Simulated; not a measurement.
# Fe6Si3, a composed functional: a self-consistent calculation at fixed positions

Program: an electronic-structure code (development build), plane waves with its own PAW datasets. The cell is a known structure type with other elements put in, at an estimated volume. It was generated, and needn't be a real material.

## Input

Lengths are in Å, energies in eV and positions fractional. Keys for the starting density, mixing and convergence are left out.

```yaml
crystal:
  lattice:
    - [2.839219, 4.91767, 0.0]
    - [-2.839219, 4.91767, 0.0]
    - [0.0, 0.0, 3.350588]
  atoms:
    - { symbol: Fe, position: [0.26, 0.0, 0.0] }
    - { symbol: Fe, position: [0.74, 0.26, 0.0] }
    - { symbol: Fe, position: [0.0, 0.74, 0.0] }
    - { symbol: Fe, position: [0.4, 0.6, 0.5] }
    - { symbol: Fe, position: [0.0, 0.4, 0.5] }
    - { symbol: Fe, position: [0.6, 0.0, 0.5] }
    - { symbol: Si, position: [0.0, 0.0, 0.5] }
    - { symbol: Si, position: [0.33333, 0.33334, 0.125] }
    - { symbol: Si, position: [0.66667, 0.66666, 0.875] }
kpoints:
  mp_grid: { grid: [4, 4, 5], shift: [0.0, 0.0, 0.5] }
magnetization:
  spin_polarized: false
scf:
  occupations: { method: fermi_dirac }
  lower_state_search: "off"
hamiltonian:
  pseudopotentials: { kind: paw }
  xc: { exchange: r2scan, correlation: pbesol }
basis:
  ecutwfc: 500
```

## Result

- Free energy: -28858.3352 eV per cell, -3206.4817 eV per atom (its zero depends on the PAW datasets)
- Energy extrapolated to zero smearing: -28858.1647 eV per cell
- Valence electrons: 108
- k-points at the start of the run: 14
- Spin: not polarised

Electrons near each atom are the smooth valence density's integral over a sphere (radii in Å: Fe 1.40, Si 1.40). The spheres may overlap, only waves up to 11 Å⁻¹ are summed, and the values aren't ionic charges.

| Atom | Electrons |
|---|---|
| Fe 1 | 16.74 |
| Fe 2 | 16.74 |
| Fe 3 | 16.74 |
| Fe 4 | 16.43 |
| Fe 5 | 16.43 |
| Fe 6 | 16.43 |
| Si 7 | 4.89 |
| Si 8 | 4.83 |
| Si 9 | 4.83 |

Long-wave Fourier components of the smooth valence density, as its integral over the cell times exp(-iG·r), in electrons:

| h k l | d, Å | Re | Im |
|---|---|---|---|
| 0 1 0 | 4.918 | 3.62 | 0.00 |
| 1 0 0 | 4.918 | 3.62 | 0.00 |
| 1 1 0 | 4.918 | 3.62 | 0.00 |
| 0 0 1 | 3.351 | 0.68 | 0.00 |
| 1 2 0 | 2.839 | -24.2 | 0.05 |
| 1 -1 0 | 2.839 | -24.2 | 0.05 |
| 2 1 0 | 2.839 | -24.2 | -0.05 |
| 0 1 1 | 2.769 | 13.6 | 0.00 |
| 0 1 -1 | 2.769 | 15.9 | 0.00 |
| 1 0 1 | 2.769 | 13.6 | 0.00 |
| 1 0 -1 | 2.769 | 15.9 | 0.00 |
| 1 1 1 | 2.769 | 15.9 | 0.00 |
| 1 1 -1 | 2.769 | 13.6 | 0.00 |
| 0 2 0 | 2.459 | 6.35 | 0.00 |

This state isn't known to be the ground state.
